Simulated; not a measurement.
# BeCu, r2SCAN: a self-consistent calculation at fixed positions

Program: an electronic-structure code (development build), plane waves with its own PAW datasets. The cell matches entry 9008807 of the Crystallography Open Database, at 0.978 times its volume per atom.

## Input

Lengths are in Å, energies in eV and positions fractional. Keys for the starting density, mixing and convergence are left out.

```yaml
crystal:
  lattice:
    - [2.677847, 0.0, 0.0]
    - [0.0, 2.677847, 0.0]
    - [0.0, 0.0, 2.677847]
  atoms:
    - { symbol: Be, position: [0.0, 0.0, 0.0] }
    - { symbol: Cu, position: [0.5, 0.5, 0.5] }
kpoints:
  mp_grid: { grid: [7, 7, 7], shift: [0.0, 0.0, 0.0] }
magnetization:
  spin_polarized: false
scf:
  occupations: { method: fermi_dirac }
  lower_state_search: "off"
hamiltonian:
  pseudopotentials: { kind: paw }
  xc: r2scan
basis:
  ecutwfc: 500
```

## Result

- Free energy: -6724.8421 eV per cell, -3362.4210 eV per atom (its zero depends on the PAW datasets)
- Energy extrapolated to zero smearing: -6724.8365 eV per cell
- Valence electrons: 21
- k-points at the start of the run: 20
- Spin: not polarised

Electrons near each atom are the smooth valence density's integral over a sphere (radii in Å: Be 1.31, Cu 1.40). The spheres may overlap, only waves up to 11 Å⁻¹ are summed, and the values aren't ionic charges.

| Atom | Electrons |
|---|---|
| Be 1 | 2.19 |
| Cu 2 | 19.06 |

Long-wave Fourier components of the smooth valence density, as its integral over the cell times exp(-iG·r), in electrons:

| h k l | d, Å | Re | Im |
|---|---|---|---|
| 0 0 1 | 2.678 | -13.4 | 0.00 |
| 0 1 0 | 2.678 | -13.4 | 0.00 |
| 1 0 0 | 2.678 | -13.4 | 0.00 |
| 0 1 1 | 1.893 | 10.8 | 0.00 |
| 0 1 -1 | 1.893 | 10.8 | 0.00 |
| 1 0 1 | 1.893 | 10.8 | 0.00 |
| 1 0 -1 | 1.893 | 10.8 | 0.00 |
| 1 1 0 | 1.893 | 10.8 | 0.00 |
| 1 -1 0 | 1.893 | 10.8 | 0.00 |
| 1 1 1 | 1.546 | -8.96 | 0.00 |
| 1 1 -1 | 1.546 | -8.96 | 0.00 |
| 1 -1 1 | 1.546 | -8.96 | 0.00 |
| 1 -1 -1 | 1.546 | -8.96 | 0.00 |
| 0 0 2 | 1.339 | 7.36 | 0.00 |

This state isn't known to be the ground state.
